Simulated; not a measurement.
# Sr2Cd4Sb4, a composed functional: a self-consistent calculation at fixed positions

Program: an electronic-structure code (development build), plane waves with its own PAW datasets. The cell is a known structure type with other elements put in, at an estimated volume, with no exact symmetry. It was generated, and needn't be a real material.

## Input

Lengths are in Å, energies in eV and positions fractional. Keys for the starting density, mixing and convergence are left out.

```yaml
crystal:
  lattice:
    - [6.93664639, 3.92157521, -0.0885718]
    - [-2.3654642, 4.01380434, 0.00789261]
    - [-0.08011746, -0.03111821, 7.76593388]
  atoms:
    - { symbol: Sr, position: [0.00836, 0.992557, 0.993801] }
    - { symbol: Sr, position: [0.500775, 0.48928, 0.991416] }
    - { symbol: Cd, position: [0.161444, 0.513218, 0.637826] }
    - { symbol: Cd, position: [0.669247, 0.018698, 0.624993] }
    - { symbol: Cd, position: [0.333086, 0.009834, 0.372295] }
    - { symbol: Cd, position: [0.840031, 0.524815, 0.354318] }
    - { symbol: Sb, position: [0.181578, 0.502409, 0.259106] }
    - { symbol: Sb, position: [0.671368, 0.0113, 0.254662] }
    - { symbol: Sb, position: [0.322286, 0.990091, 0.749379] }
    - { symbol: Sb, position: [0.828093, 0.495052, 0.765279] }
kpoints:
  mp_grid: { grid: [3, 4, 3], shift: [0.5, 0.0, 0.5] }
magnetization:
  spin_polarized: false
scf:
  occupations: { method: fermi_dirac }
  lower_state_search: "off"
hamiltonian:
  pseudopotentials: { kind: paw }
  xc: { exchange: rpw86, correlation: pbe }
basis:
  ecutwfc: 420
```

## Result

- Free energy: -66513.6904 eV per cell, -6651.3690 eV per atom (its zero depends on the PAW datasets)
- Energy extrapolated to zero smearing: -66513.6872 eV per cell
- Valence electrons: 160
- k-points at the start of the run: 19
- Spin: not polarised

Electrons near each atom are the smooth valence density's integral over a sphere (radii in Å: Sr 1.40, Cd 1.40, Sb 1.40). The spheres may overlap, only waves up to 11 Å⁻¹ are summed, and the values aren't ionic charges.

| Atom | Electrons |
|---|---|
| Sr 1 | 8.06 |
| Sr 2 | 8.05 |
| Cd 3 | 18.80 |
| Cd 4 | 18.76 |
| Cd 5 | 18.81 |
| Cd 6 | 18.77 |
| Sb 7 | 13.29 |
| Sb 8 | 13.28 |
| Sb 9 | 13.31 |
| Sb 10 | 13.28 |

Long-wave Fourier components of the smooth valence density, as its integral over the cell times exp(-iG·r), in electrons:

| h k l | d, Å | Re | Im |
|---|---|---|---|
| 1 0 0 | 7.966 | 1.14 | -0.98 |
| 0 0 1 | 7.764 | -32.4 | -0.02 |
| 1 0 -1 | 5.622 | -0.39 | 0.57 |
| 1 0 1 | 5.500 | 2.07 | 2.30 |
| 0 1 0 | 4.658 | 0.07 | 0.55 |
| 1 -1 0 | 4.053 | -41.4 | -4.11 |
| 0 1 1 | 4.000 | -2.51 | -0.40 |
| 1 1 0 | 3.990 | -37.9 | 3.99 |
| 0 1 -1 | 3.989 | -3.71 | -0.60 |
| 2 0 0 | 3.983 | -43.6 | -0.02 |
| 0 0 2 | 3.882 | -37.9 | 4.62 |
| 1 -1 -1 | 3.614 | 33.8 | 1.96 |
| 2 0 -1 | 3.576 | 23.4 | 0.61 |
| 1 -1 1 | 3.573 | 28.4 | -4.44 |

This state isn't known to be the ground state.
